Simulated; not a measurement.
# Ta2Ni6, r2SCAN: a self-consistent calculation at fixed positions

Program: an electronic-structure code (development build), plane waves with its own PAW datasets. The cell matches entry 1522734 of the Crystallography Open Database, at 1.046 times its volume per atom.

## Input

Lengths are in Å, energies in eV and positions fractional. Keys for the starting density, mixing and convergence are left out.

```yaml
crystal:
  lattice:
    - [5.176671, 0.0, 0.0]
    - [0.0, 4.303742, 0.0]
    - [0.0, 0.0, 4.587952]
  atoms:
    - { symbol: Ta, position: [0.0, 0.0, 0.667] }
    - { symbol: Ta, position: [0.5, 0.5, 0.333] }
    - { symbol: Ni, position: [0.25, 0.0, 0.167] }
    - { symbol: Ni, position: [0.75, 0.0, 0.167] }
    - { symbol: Ni, position: [0.75, 0.5, 0.833] }
    - { symbol: Ni, position: [0.25, 0.5, 0.833] }
    - { symbol: Ni, position: [0.0, 0.5, 0.333] }
    - { symbol: Ni, position: [0.5, 0.0, 0.667] }
kpoints:
  mp_grid: { grid: [4, 4, 4], shift: [0.0, 0.0, 0.0] }
magnetization:
  spin_polarized: false
scf:
  occupations: { method: tetrahedron }
  lower_state_search: "off"
hamiltonian:
  pseudopotentials: { kind: paw }
  xc: r2scan
basis:
  ecutwfc: 500
```

## Result

- Free energy: -54962.7303 eV per cell, -6870.3413 eV per atom (its zero depends on the PAW datasets)
- Valence electrons: 134
- k-points at the start of the run: 27
- Spin: not polarised

Electrons near each atom are the smooth valence density's integral over a sphere (radii in Å: Ta 1.40, Ni 1.38). The spheres may overlap, only waves up to 11 Å⁻¹ are summed, and the values aren't ionic charges.

| Atom | Electrons |
|---|---|
| Ta 1 | 11.32 |
| Ta 2 | 11.32 |
| Ni 3 | 17.98 |
| Ni 4 | 17.98 |
| Ni 5 | 17.98 |
| Ni 6 | 17.98 |
| Ni 7 | 17.93 |
| Ni 8 | 17.93 |

Long-wave Fourier components of the smooth valence density, as its integral over the cell times exp(-iG·r), in electrons:

| h k l | d, Å | Re | Im |
|---|---|---|---|
| 0 0 1 | 4.588 | 6.36 | 0.00 |
| 1 0 1 | 3.433 | 0.00 | -12.0 |
| 1 0 -1 | 3.433 | 0.00 | 12.0 |
| 1 1 0 | 3.309 | -14.0 | 0.00 |
| 1 -1 0 | 3.309 | -14.0 | 0.00 |
| 0 1 1 | 3.139 | 0.00 | -12.3 |
| 0 1 -1 | 3.139 | 0.00 | 12.3 |
| 1 1 1 | 2.684 | 7.23 | 0.00 |
| 1 1 -1 | 2.684 | 7.23 | 0.00 |
| 1 -1 1 | 2.684 | 7.23 | 0.00 |
| 1 -1 -1 | 2.684 | 7.23 | 0.00 |
| 2 0 0 | 2.588 | -14.4 | 0.00 |
| 0 0 2 | 2.294 | -39.5 | 0.00 |
| 2 0 1 | 2.254 | -38.6 | 0.00 |

This state isn't known to be the ground state.
